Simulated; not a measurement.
# O6ReCs, PBE with spin-orbit coupling: a self-consistent calculation at fixed positions

Program: an electronic-structure code (development build), plane waves with its own PAW datasets. The cell is a known structure type with other elements put in, at an estimated volume. It was generated, and needn't be a real material.

## Input

Lengths are in Å, energies in eV and positions fractional. Keys for the starting density, mixing and convergence are left out.

```yaml
crystal:
  lattice:
    - [3.64249, 2.102996, 2.51707]
    - [-3.64249, 2.102996, 2.51707]
    - [0.0, -4.205983, 2.51707]
  atoms:
    - { symbol: O, position: [0.1926, 0.9201, 0.2905] }
    - { symbol: O, position: [0.2905, 0.1926, 0.9201] }
    - { symbol: O, position: [0.9201, 0.2905, 0.1926] }
    - { symbol: O, position: [0.8074, 0.0799, 0.7095] }
    - { symbol: O, position: [0.7095, 0.8074, 0.0799] }
    - { symbol: O, position: [0.0799, 0.7095, 0.8074] }
    - { symbol: Re, position: [0.0, 0.0, 0.0], spin: 2, spin_axis: [0.74312, 0.42904, 0.51352] }
    - { symbol: Cs, position: [0.5, 0.5, 0.5] }
kpoints:
  mp_grid: { grid: [4, 4, 4], shift: [0.0, 0.0, 0.0] }
magnetization:
  noncollinear: true
  spin_orbit: true
scf:
  occupations: { method: gaussian, width: 0.0705 }
hamiltonian:
  pseudopotentials: { kind: paw_fr }
  xc: pbe
basis:
  ecutwfc: 420
```

## Result

- Free energy: -19961.9657 eV per cell, -2495.2457 eV per atom (its zero depends on the PAW datasets)
- Energy extrapolated to zero smearing: -19961.9600 eV per cell
- Valence electrons: 60
- k-points at the start of the run: 36
- Spin: spinor wavefunctions
- Total spin moment of the cell: about (-3.5, -1.9, 0.1) μB

Electrons near each atom are the smooth valence density's integral over a sphere (radii in Å: O 0.95, Re 1.40, Cs 1.40). The spheres may overlap, only waves up to 11 Å⁻¹ are summed, and the values aren't ionic charges. The spin moments are the program's own, under a smooth weight round each atom that overlaps its neighbours', so an atom can show some of a neighbour's spin and they needn't add up to the total.

| Atom | Electrons | Spin moment (x, y, z), μB |
|---|---|---|
| O 1 | 5.68 | -0.55, -0.30, 0.01 |
| O 2 | 5.68 | -0.55, -0.29, 0.02 |
| O 3 | 5.68 | -0.55, -0.30, 0.00 |
| O 4 | 5.68 | -0.55, -0.30, 0.01 |
| O 5 | 5.68 | -0.55, -0.29, 0.02 |
| O 6 | 5.68 | -0.55, -0.30, 0.00 |
| Re 7 | 17.39 | -0.16, -0.09, 0.00 |
| Cs 8 | 6.73 | -0.04, -0.02, 0.00 |

Long-wave Fourier components of the smooth valence density, as its integral over the cell times exp(-iG·r), in electrons:

| h k l | d, Å | Re | Im |
|---|---|---|---|
| 0 1 0 | 4.841 | 16.0 | 0.00 |
| 1 0 0 | 4.841 | 16.0 | 0.00 |
| 0 0 1 | 4.841 | 16.0 | 0.00 |
| 1 0 -1 | 3.643 | 13.5 | 0.00 |
| 0 1 -1 | 3.643 | 13.5 | 0.00 |
| 1 -1 0 | 3.643 | 13.5 | 0.00 |
| 1 1 0 | 3.240 | 12.2 | 0.00 |
| 1 0 1 | 3.240 | 12.2 | 0.00 |
| 0 1 1 | 3.240 | 12.2 | 0.00 |
| 1 1 -1 | 2.911 | 9.37 | 0.00 |
| 1 -1 1 | 2.911 | 9.37 | 0.00 |
| 1 -1 -1 | 2.911 | 9.37 | 0.00 |
| 1 1 1 | 2.517 | -14.3 | 0.00 |
| 0 2 0 | 2.421 | -0.15 | 0.00 |

This state isn't known to be the ground state.
